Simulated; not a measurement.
# Hg3Ca3O6, r2SCAN with spin-orbit coupling: a self-consistent calculation at fixed positions

Program: an electronic-structure code (development build), plane waves with its own PAW datasets. The cell is a known structure type with other elements put in, at an estimated volume. It was generated, and needn't be a real material.

## Input

Lengths are in Å, energies in eV and positions fractional. Keys for the starting density, mixing and convergence are left out.

```yaml
crystal:
  lattice:
    - [3.767221, 0.0, 0.0]
    - [-1.883611, 3.262514, 0.0]
    - [0.0, 0.0, 18.664099]
  atoms:
    - { symbol: Hg, position: [0.375, 0.0, 0.6667] }
    - { symbol: Hg, position: [0.0, 0.375, 0.33337] }
    - { symbol: Hg, position: [0.625, 0.625, 3.0e-05] }
    - { symbol: Ca, position: [0.371, 0.0, 0.1667] }
    - { symbol: Ca, position: [0.0, 0.371, 0.83337] }
    - { symbol: Ca, position: [0.629, 0.629, 0.50003] }
    - { symbol: O, position: [0.631, 0.628, 0.103] }
    - { symbol: O, position: [0.372, 0.003, 0.76967] }
    - { symbol: O, position: [0.997, 0.369, 0.43633] }
    - { symbol: O, position: [0.628, 0.631, 0.897] }
    - { symbol: O, position: [0.003, 0.372, 0.23033] }
    - { symbol: O, position: [0.369, 0.997, 0.56367] }
kpoints:
  mp_grid: { grid: [6, 6, 1], shift: [0.0, 0.0, 0.5] }
magnetization:
  noncollinear: true
  spin_orbit: true
scf:
  occupations: { method: fermi_dirac, width: 0.1087 }
hamiltonian:
  pseudopotentials: { kind: paw_fr }
  xc: r2scan
basis:
  ecutwfc: 500
```

## Result

- Free energy: -50290.0582 eV per cell, -4190.8382 eV per atom (its zero depends on the PAW datasets)
- Energy extrapolated to zero smearing: -50290.0582 eV per cell
- Valence electrons: 126
- k-points at the start of the run: 8
- Spin: spinor wavefunctions, with every site's spin moment under 0.01 μB

Electrons near each atom are the smooth valence density's integral over a sphere (radii in Å: Hg 1.40, Ca 1.40, O 0.95). The spheres may overlap, only waves up to 11 Å⁻¹ are summed, and the values aren't ionic charges.

| Atom | Electrons |
|---|---|
| Hg 1 | 18.97 |
| Hg 2 | 18.97 |
| Hg 3 | 18.97 |
| Ca 4 | 8.44 |
| Ca 5 | 8.44 |
| Ca 6 | 8.44 |
| O 7 | 5.69 |
| O 8 | 5.69 |
| O 9 | 5.69 |
| O 10 | 5.69 |
| O 11 | 5.69 |
| O 12 | 5.69 |

Long-wave Fourier components of the smooth valence density, as the integral over the cell of the density times exp(-iG·r), in electrons:

| h k l | d, Å | Re | Im |
|---|---|---|---|
| 0 0 3 | 6.221 | 15.1 | -0.02 |
| 0 1 0 | 3.263 | -11.4 | 0.00 |
| 1 0 0 | 3.263 | -11.4 | 0.00 |
| 1 -1 0 | 3.263 | -11.4 | 0.00 |
| 0 1 1 | 3.214 | -21.6 | 37.5 |
| 0 1 -1 | 3.214 | -3.58 | -6.20 |
| 1 0 1 | 3.214 | -3.58 | -6.19 |
| 1 0 -1 | 3.214 | -21.6 | 37.5 |
| 1 -1 1 | 3.214 | 43.2 | 0.00 |
| 1 -1 -1 | 3.214 | 7.15 | 0.00 |
| 0 0 6 | 3.111 | 35.3 | -0.07 |
| 0 1 2 | 3.080 | -4.74 | -8.20 |
| 0 1 -2 | 3.080 | -30.8 | 53.2 |
| 1 -1 2 | 3.080 | 9.47 | 0.00 |

This state isn't known to be the ground state.
